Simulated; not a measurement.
# O3PbTi, LDA: a self-consistent calculation at fixed positions

Program: an electronic-structure code (development build), plane waves with its own PAW datasets. The cell is strained, with displaced atoms. It was generated, and needn't be a real material.

## Input

Lengths are in Å, energies in eV and positions fractional. Keys for the starting density, mixing and convergence are left out.

```yaml
crystal:
  lattice:
    - [3.89244858, 0.01349118, -0.00763759]
    - [0.01349118, 3.94355433, 0.00300439]
    - [-0.00808932, 0.00318209, 4.16549924]
  atoms:
    - { symbol: O, position: [0.50097284, 0.014593, 0.61389403] }
    - { symbol: O, position: [0.01728821, 0.49712884, 0.60578377] }
    - { symbol: O, position: [0.51251767, 0.50093368, 0.13105175] }
    - { symbol: Pb, position: [0.98869904, 0.0052154, 0.98930674] }
    - { symbol: Ti, position: [0.48696796, 0.48781031, 0.53645941] }
kpoints:
  mp_grid: { grid: [5, 5, 4], shift: [0.0, 0.5, 0.0] }
magnetization:
  spin_polarized: false
scf:
  occupations: { method: fermi_dirac, width: 0.0457 }
  lower_state_search: "off"
hamiltonian:
  pseudopotentials: { kind: paw }
  xc: lda
basis:
  ecutwfc: 420
```

## Result

- Free energy: -15722.6160 eV per cell, -3144.5232 eV per atom (its zero depends on the PAW datasets)
- Energy extrapolated to zero smearing: -15722.6160 eV per cell
- Valence electrons: 44
- k-points at the start of the run: 51
- Spin: not polarised

Electrons near each atom are the smooth valence density's integral over a sphere (radii in Å: O 0.95, Pb 1.40, Ti 1.40). The spheres may overlap, only waves up to 11 Å⁻¹ are summed, and the values aren't ionic charges.

| Atom | Electrons |
|---|---|
| O 1 | 5.68 |
| O 2 | 5.69 |
| O 3 | 5.71 |
| Pb 4 | 11.84 |
| Ti 5 | 12.45 |

Long-wave Fourier components of the smooth valence density, as the integral over the cell of the density times exp(-iG·r), in electrons:

| h k l | d, Å | Re | Im |
|---|---|---|---|
| 0 0 1 | 4.165 | -3.47 | 5.41 |
| 0 1 0 | 3.943 | -4.35 | -1.51 |
| 1 0 0 | 3.892 | -4.36 | -0.19 |
| 0 1 1 | 2.866 | 11.5 | 2.93 |
| 0 1 -1 | 2.861 | 10.5 | -1.57 |
| 1 0 -1 | 2.849 | 10.1 | -0.26 |
| 1 0 1 | 2.838 | 11.3 | 3.50 |
| 1 1 0 | 2.780 | 9.28 | 1.81 |
| 1 -1 0 | 2.761 | 9.28 | 0.60 |
| 1 1 -1 | 2.314 | 8.81 | 4.21 |
| 1 1 1 | 2.310 | 6.99 | -7.03 |
| 1 -1 -1 | 2.305 | 8.08 | 5.80 |
| 1 -1 1 | 2.297 | 7.41 | -5.34 |
| 0 0 2 | 2.083 | 9.97 | -11.0 |

This state isn't known to be the ground state.
